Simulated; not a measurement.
# GeRbHg3, r2SCAN: a self-consistent calculation at fixed positions

Program: an electronic-structure code (development build), plane waves with its own PAW datasets. The cell is a known structure type with other elements put in, at an estimated volume. It was generated, and needn't be a real material.

## Input

Lengths are in Å, energies in eV and positions fractional. Keys for the starting density, mixing and convergence are left out.

```yaml
crystal:
  lattice:
    - [5.369235, 0.0, 0.0]
    - [0.0, 5.369235, 0.0]
    - [0.0, 0.0, 5.369235]
  atoms:
    - { symbol: Ge, position: [0.0, 0.0, 0.0] }
    - { symbol: Rb, position: [0.5, 0.5, 0.5] }
    - { symbol: Hg, position: [0.5, 0.0, 0.0] }
    - { symbol: Hg, position: [0.0, 0.5, 0.0] }
    - { symbol: Hg, position: [0.0, 0.0, 0.5] }
kpoints:
  mp_grid: { grid: [4, 4, 4], shift: [0.5, 0.5, 0.5] }
magnetization:
  spin_polarized: false
scf:
  occupations: { method: fermi_dirac }
  lower_state_search: "off"
hamiltonian:
  pseudopotentials: { kind: paw }
  xc: r2scan
basis:
  ecutwfc: 500
```

## Result

- Free energy: -49064.1898 eV per cell, -9812.8380 eV per atom (its zero depends on the PAW datasets)
- Energy extrapolated to zero smearing: -49064.1117 eV per cell
- Valence electrons: 83
- k-points at the start of the run: 4
- Spin: not polarised

Electrons near each atom are the smooth valence density's integral over a sphere (radii in Å: Ge 1.40, Rb 1.40, Hg 1.40). The spheres may overlap, only waves up to 11 Å⁻¹ are summed, and the values aren't ionic charges.

| Atom | Electrons |
|---|---|
| Ge 1 | 12.96 |
| Rb 2 | 7.48 |
| Hg 3 | 18.64 |
| Hg 4 | 18.64 |
| Hg 5 | 18.64 |

Long-wave Fourier components of the smooth valence density, as its integral over the cell times exp(-iG·r), in electrons:

| h k l | d, Å | Re | Im |
|---|---|---|---|
| 0 0 1 | 5.369 | 22.7 | 0.00 |
| 0 1 0 | 5.369 | 22.7 | 0.00 |
| 1 0 0 | 5.369 | 22.7 | 0.00 |
| 0 1 1 | 3.797 | 1.47 | 0.00 |
| 0 1 -1 | 3.797 | 1.47 | 0.00 |
| 1 0 1 | 3.797 | 1.47 | 0.00 |
| 1 0 -1 | 3.797 | 1.47 | 0.00 |
| 1 1 0 | 3.797 | 1.47 | 0.00 |
| 1 -1 0 | 3.797 | 1.47 | 0.00 |
| 1 1 1 | 3.100 | -33.1 | 0.00 |
| 1 1 -1 | 3.100 | -33.1 | 0.00 |
| 1 -1 1 | 3.100 | -33.1 | 0.00 |
| 1 -1 -1 | 3.100 | -33.1 | 0.00 |
| 0 0 2 | 2.685 | 46.4 | 0.00 |

This state isn't known to be the ground state.
